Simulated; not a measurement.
# LuS2Er, r2SCAN with spin-orbit coupling: a self-consistent calculation at fixed positions

Program: an electronic-structure code (development build), plane waves with its own PAW datasets. The cell is a known structure type with other elements put in, at an estimated volume. It was generated, and needn't be a real material.

## Input

Lengths are in Å, energies in eV and positions fractional. Keys for the starting density, mixing and convergence are left out.

```yaml
crystal:
  lattice:
    - [1.860355, 3.222223, 0.0]
    - [-1.860355, 3.222223, 0.0]
    - [0.0, -2.148149, 7.097104]
  atoms:
    - { symbol: Lu, position: [0.5, 0.5, 0.5] }
    - { symbol: S, position: [0.2303, 0.2303, 0.6909] }
    - { symbol: S, position: [0.7697, 0.7697, 0.3091] }
    - { symbol: Er, position: [0.0, 0.0, 0.0], spin: 3, spin_axis: [0.5, 0.86602, 0.0] }
kpoints:
  mp_grid: { grid: [6, 6, 3], shift: [0.5, 0.5, 0.0] }
magnetization:
  noncollinear: true
  spin_orbit: true
scf:
  occupations: { method: fermi_dirac }
hamiltonian:
  pseudopotentials: { kind: paw_fr }
  xc: r2scan
basis:
  ecutwfc: 500
```

## Result

- Free energy: -28615.1770 eV per cell, -7153.7943 eV per atom (its zero depends on the PAW datasets)
- Energy extrapolated to zero smearing: -28615.1213 eV per cell
- Valence electrons: 59
- k-points at the start of the run: 54
- Spin: spinor wavefunctions
- Total spin moment of the cell: about (1.3, 2.3, 0.0) μB

Electrons near each atom are the smooth valence density's integral over a sphere (radii in Å: Lu 1.40, S 1.32, Er 1.40). The spheres may overlap, only waves up to 11 Å⁻¹ are summed, and the values aren't ionic charges. The spin moments are the program's own, under a smooth weight round each atom that overlaps its neighbours', so an atom can show some of a neighbour's spin and they needn't add up to the total.

| Atom | Electrons | Spin moment (x, y, z), μB |
|---|---|---|
| Lu 1 | 23.20 | 0.00, 0.00, 0.00 |
| S 2 | 5.59 | 0.00, 0.00, 0.00 |
| S 3 | 5.59 | 0.00, 0.00, 0.00 |
| Er 4 | 19.79 | 1.28, 2.22, 0.00 |

Long-wave Fourier components of the smooth valence density, as its integral over the cell times exp(-iG·r), in electrons:

| h k l | d, Å | Re | Im |
|---|---|---|---|
| 0 0 1 | 7.097 | -6.78 | 0.00 |
| 0 0 2 | 3.549 | 29.8 | 0.00 |
| 0 1 0 | 3.186 | -2.15 | 0.00 |
| 1 0 0 | 3.186 | -2.15 | 0.00 |
| 1 1 -1 | 3.186 | -2.14 | 0.00 |
| 0 1 -1 | 3.084 | 26.7 | 0.00 |
| 1 0 -1 | 3.084 | 26.7 | 0.00 |
| 1 1 0 | 3.084 | 26.7 | 0.00 |
| 0 1 1 | 2.756 | 33.9 | 0.00 |
| 1 0 1 | 2.756 | 33.9 | 0.00 |
| 1 1 -2 | 2.756 | 33.9 | 0.00 |
| 0 1 -2 | 2.570 | -0.34 | 0.00 |
| 1 0 -2 | 2.570 | -0.34 | 0.00 |
| 1 1 1 | 2.570 | -0.34 | 0.00 |

This state isn't known to be the ground state. An open f shell has many self-consistent states, and a run often ends in a higher one.
